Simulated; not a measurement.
# K2MnAu2O6, r2SCAN: a self-consistent calculation at fixed positions

Program: an electronic-structure code (development build), plane waves with its own PAW datasets. The cell is a known structure type with other elements put in, at an estimated volume. It was generated, and needn't be a real material.

## Input

Lengths are in Å, energies in eV and positions fractional. Keys for the starting density, mixing and convergence are left out.

```yaml
crystal:
  lattice:
    - [2.709238, 4.692534, 0.0]
    - [-2.709238, 4.692534, 0.0]
    - [0.0, -3.128356, 6.004548]
  atoms:
    - { symbol: K, position: [0.19504, 0.19504, 0.58512] }
    - { symbol: K, position: [0.80496, 0.80496, 0.41488] }
    - { symbol: Mn, position: [0.0, 0.0, 0.0] }
    - { symbol: Au, position: [0.62803, 0.62803, 0.88409] }
    - { symbol: Au, position: [0.37197, 0.37197, 0.11591] }
    - { symbol: O, position: [0.74849, 0.27419, 0.77117] }
    - { symbol: O, position: [0.74849, 0.74849, 0.77117] }
    - { symbol: O, position: [0.27419, 0.74849, 0.77117] }
    - { symbol: O, position: [0.25151, 0.72581, 0.22883] }
    - { symbol: O, position: [0.72581, 0.25151, 0.22883] }
    - { symbol: O, position: [0.25151, 0.25151, 0.22883] }
kpoints:
  mp_grid: { grid: [4, 4, 3], shift: [0.0, 0.0, 0.0] }
magnetization:
  spin_polarized: false
scf:
  occupations: { method: fermi_dirac }
  lower_state_search: "off"
hamiltonian:
  pseudopotentials: { kind: paw }
  xc: r2scan
basis:
  ecutwfc: 500
```

## Result

- Free energy: -36703.2058 eV per cell, -3336.6551 eV per atom (its zero depends on the PAW datasets)
- Energy extrapolated to zero smearing: -36703.0716 eV per cell
- Valence electrons: 107
- k-points at the start of the run: 17
- Spin: not polarised

Electrons near each atom are the smooth valence density's integral over a sphere (radii in Å: K 1.40, Mn 1.40, Au 1.40, O 0.95). The spheres may overlap, only waves up to 11 Å⁻¹ are summed, and the values aren't ionic charges.

| Atom | Electrons |
|---|---|
| K 1 | 7.88 |
| K 2 | 7.88 |
| Mn 3 | 14.44 |
| Au 4 | 20.50 |
| Au 5 | 20.50 |
| O 6 | 6.00 |
| O 7 | 6.00 |
| O 8 | 6.00 |
| O 9 | 6.00 |
| O 10 | 6.00 |
| O 11 | 6.00 |

Long-wave Fourier components of the smooth valence density, as its integral over the cell times exp(-iG·r), in electrons:

| h k l | d, Å | Re | Im |
|---|---|---|---|
| 0 0 1 | 6.005 | 29.5 | 0.00 |
| 0 1 0 | 4.541 | -5.37 | 0.00 |
| 1 0 0 | 4.541 | -5.37 | 0.00 |
| 1 1 -1 | 4.541 | -5.37 | 0.00 |
| 0 1 -1 | 4.162 | 11.3 | 0.00 |
| 1 0 -1 | 4.162 | 11.3 | 0.00 |
| 1 1 0 | 4.162 | 11.3 | 0.00 |
| 0 1 1 | 3.249 | -21.0 | 0.00 |
| 1 0 1 | 3.249 | -21.0 | 0.00 |
| 1 1 -2 | 3.249 | -21.0 | 0.00 |
| 0 0 2 | 3.002 | -8.04 | 0.00 |
| 0 1 -2 | 2.858 | 37.0 | 0.00 |
| 1 0 -2 | 2.858 | 37.0 | 0.00 |
| 1 1 1 | 2.858 | 37.0 | 0.00 |

This state isn't known to be the ground state.
